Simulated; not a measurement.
# Cl4Be2, PBE: a self-consistent calculation at fixed positions

Program: an electronic-structure code (development build), plane waves with its own PAW datasets. The cell matches entry 1526848 of the Crystallography Open Database, at 0.975 times its volume per atom.

## Input

Lengths are in Å, energies in eV and positions fractional. Keys for the starting density, mixing and convergence are left out.

```yaml
crystal:
  lattice:
    - [0.0, 0.0, 5.182196]
    - [5.239699, 0.0, 0.0]
    - [2.619849, 4.861469, -2.591098]
  atoms:
    - { symbol: Cl, position: [0.11171, 0.09529, 0.22342] }
    - { symbol: Cl, position: [0.88829, 0.90471, 0.77658] }
    - { symbol: Cl, position: [0.38829, 0.31871, 0.77658] }
    - { symbol: Cl, position: [0.61171, 0.68129, 0.22342] }
    - { symbol: Be, position: [0.25, 0.0, 0.0] }
    - { symbol: Be, position: [0.75, 0.0, 0.0] }
kpoints:
  mp_grid: { grid: [4, 4, 4], shift: [0.0, 0.0, 0.5] }
magnetization:
  spin_polarized: false
scf:
  occupations: { method: fermi_dirac, width: 0.0292 }
  lower_state_search: "off"
hamiltonian:
  pseudopotentials: { kind: paw }
  xc: pbe
basis:
  ecutwfc: 420
```

## Result

- Free energy: -4512.0158 eV per cell, -752.0026 eV per atom (its zero depends on the PAW datasets)
- Energy extrapolated to zero smearing: -4512.0158 eV per cell
- Valence electrons: 32
- k-points at the start of the run: 17
- Spin: not polarised

Electrons near each atom are the smooth valence density's integral over a sphere (radii in Å: Cl 1.28, Be 1.31). The spheres may overlap, only waves up to 11 Å⁻¹ are summed, and the values aren't ionic charges.

| Atom | Electrons |
|---|---|
| Cl 1 | 6.33 |
| Cl 2 | 6.33 |
| Cl 3 | 6.33 |
| Cl 4 | 6.33 |
| Be 5 | 2.74 |
| Be 6 | 2.74 |

Long-wave Fourier components of the smooth valence density, as its integral over the cell times exp(-iG·r), in electrons:

| h k l | d, Å | Re | Im |
|---|---|---|---|
| 0 0 1 | 4.862 | 5.91 | 0.00 |
| 0 1 1 | 4.613 | 6.41 | 0.00 |
| 0 1 0 | 4.613 | 6.41 | 0.00 |
| 1 1 1 | 2.936 | -12.9 | 0.00 |
| 1 1 -1 | 2.936 | 12.9 | 0.00 |
| 1 -1 0 | 2.936 | 12.9 | 0.00 |
| 1 -1 -2 | 2.936 | -12.9 | 0.00 |
| 0 1 2 | 2.756 | -0.97 | 0.00 |
| 0 1 -1 | 2.756 | -0.97 | 0.00 |
| 0 2 1 | 2.620 | -8.70 | 0.00 |
| 2 0 -1 | 2.591 | 10.5 | 0.00 |
| 0 0 2 | 2.431 | -8.41 | 0.00 |
| 0 2 2 | 2.306 | -0.93 | 0.00 |
| 0 2 0 | 2.306 | -0.93 | 0.00 |

This state isn't known to be the ground state.
